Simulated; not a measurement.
# O8Ta2In2, PBEsol: a self-consistent calculation at fixed positions

Program: an electronic-structure code (development build), plane waves with its own PAW datasets. The cell is disordered. It was generated, and needn't be a real material.

## Input

Lengths are in Å, energies in eV and positions fractional. Keys for the starting density, mixing and convergence are left out.

```yaml
crystal:
  lattice:
    - [5.487802, -0.575904, 0.359159]
    - [-0.934791, 5.155876, 0.235708]
    - [0.22432, -0.330095, 5.313878]
  atoms:
    - { symbol: O, position: [0.77698, 0.538253, 0.585874] }
    - { symbol: O, position: [0.599106, 0.265661, 0.826118] }
    - { symbol: O, position: [0.062063, 0.549065, 0.351489] }
    - { symbol: O, position: [0.548725, 0.076718, 0.113085] }
    - { symbol: O, position: [0.134322, 0.834896, 0.149797] }
    - { symbol: O, position: [0.299261, 0.414872, 0.455847] }
    - { symbol: O, position: [0.545944, 0.442548, 0.207639] }
    - { symbol: O, position: [0.820113, 0.330438, 0.190641] }
    - { symbol: Ta, position: [0.343698, 0.934347, 0.545926] }
    - { symbol: Ta, position: [0.227261, 0.444648, 0.920139] }
    - { symbol: In, position: [0.775839, 0.790498, 0.953362] }
    - { symbol: In, position: [0.897709, 0.143198, 0.544568] }
kpoints:
  mp_grid: { grid: [4, 4, 4], shift: [0.5, 0.0, 0.5] }
magnetization:
  spin_polarized: false
scf:
  occupations: { method: fermi_dirac, width: 0.1075 }
  lower_state_search: "off"
hamiltonian:
  pseudopotentials: { kind: paw }
  xc: pbesol
basis:
  ecutwfc: 420
```

## Result

- Free energy: -35123.4257 eV per cell, -2926.9521 eV per atom (its zero depends on the PAW datasets)
- Energy extrapolated to zero smearing: -35123.2890 eV per cell
- Valence electrons: 100
- k-points at the start of the run: 32
- Spin: not polarised

Electrons near each atom are the smooth valence density's integral over a sphere (radii in Å: O 0.95, Ta 1.40, In 1.40). The spheres may overlap, only waves up to 11 Å⁻¹ are summed, and the values aren't ionic charges.

| Atom | Electrons |
|---|---|
| O 1 | 5.40 |
| O 2 | 5.44 |
| O 3 | 5.49 |
| O 4 | 5.43 |
| O 5 | 5.44 |
| O 6 | 5.47 |
| O 7 | 5.44 |
| O 8 | 5.46 |
| Ta 9 | 10.70 |
| Ta 10 | 10.72 |
| In 11 | 11.43 |
| In 12 | 11.66 |

Long-wave Fourier components of the smooth valence density, as the integral over the cell of the density times exp(-iG·r), in electrons:

| h k l | d, Å | Re | Im |
|---|---|---|---|
| 0 0 1 | 5.295 | -0.82 | -2.58 |
| 1 0 0 | 5.282 | 1.39 | 3.82 |
| 0 1 0 | 5.041 | -6.61 | -6.95 |
| 1 -1 0 | 4.283 | -6.77 | -0.53 |
| 1 0 1 | 3.965 | -8.65 | 4.76 |
| 0 1 1 | 3.666 | -2.99 | 10.7 |
| 0 1 -1 | 3.636 | -3.47 | 2.12 |
| 1 0 -1 | 3.548 | -3.39 | 7.52 |
| 1 -1 1 | 3.474 | 3.02 | 4.91 |
| 1 1 0 | 3.229 | 1.17 | 7.63 |
| 1 -1 -1 | 3.202 | 12.0 | -9.18 |
| 1 1 1 | 2.851 | -5.71 | 10.8 |
| 1 1 -1 | 2.672 | -7.06 | 19.0 |
| 2 -1 0 | 2.660 | 4.44 | 14.1 |

This state isn't known to be the ground state.
